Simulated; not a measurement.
# NOH3, BLYP: a self-consistent calculation at fixed positions

Program: an electronic-structure code (development build), plane waves with its own PAW datasets. The system is an isolated atom, molecule or cluster in a periodic box.

## Input

Lengths are in Å, energies in eV and positions fractional. Keys for the starting density, mixing and convergence are left out.

```yaml
crystal:
  lattice:
    - [9.753421, 0.0, 0.0]
    - [0.0, 11.674256, 0.0]
    - [0.0, 0.0, 10.739786]
  atoms:
    - { symbol: "N", position: [0.537832752, 0.470148452, 0.492312162] }
    - { symbol: O, position: [0.462167248, 0.535250077, 0.419720841] }
    - { symbol: H, position: [0.504235628, 0.476954088, 0.580279159] }
    - { symbol: H, position: [0.513197337, 0.38612412, 0.469005154] }
    - { symbol: H, position: [0.46906929, 0.61387588, 0.455934521] }
kpoints:
  mp_grid: { grid: [1, 1, 1], shift: [0.0, 0.0, 0.0] }
magnetization:
  spin_polarized: false
scf:
  occupations: { method: fermi_dirac }
  lower_state_search: "off"
hamiltonian:
  pseudopotentials: { kind: paw }
  xc: blyp
basis:
  ecutwfc: 420
```

## Result

- Free energy: -1000.1795 eV per cell, -200.0359 eV per atom (its zero depends on the PAW datasets)
- Energy extrapolated to zero smearing: -1000.1795 eV per cell
- Valence electrons: 14
- k-points at the start of the run: 1
- Spin: not polarised

Electrons near each atom are the smooth valence density's integral over a sphere (radii in Å: N 1.02, O 0.95, H 0.66). The spheres may overlap, only waves up to 11 Å⁻¹ are summed, and the values aren't ionic charges.

| Atom | Electrons |
|---|---|
| N 1 | 5.72 |
| O 2 | 6.06 |
| H 3 | 1.01 |
| H 4 | 0.93 |
| H 5 | 0.98 |

Long-wave Fourier components of the smooth valence density, as its integral over the cell times exp(-iG·r), in electrons:

| h k l | d, Å | Re | Im |
|---|---|---|---|
| 0 1 0 | 11.674 | -13.0 | 0.22 |
| 0 0 1 | 10.740 | -12.6 | -3.19 |
| 1 0 0 | 9.753 | -13.0 | -0.23 |
| 0 1 1 | 7.904 | 12.4 | 2.91 |
| 0 1 -1 | 7.904 | 11.0 | -3.01 |
| 1 1 0 | 7.485 | 12.8 | 0.00 |
| 1 -1 0 | 7.485 | 11.5 | 0.41 |
| 1 0 1 | 7.220 | 11.1 | 3.02 |
| 1 0 -1 | 7.220 | 12.4 | -2.91 |
| 1 1 1 | 6.141 | -11.5 | -2.93 |
| 1 1 -1 | 6.141 | -11.5 | 2.96 |
| 1 -1 1 | 6.141 | -9.02 | -2.65 |
| 1 -1 -1 | 6.141 | -11.6 | 2.48 |
| 0 2 0 | 5.837 | 10.5 | -0.45 |

This state isn't known to be the ground state.
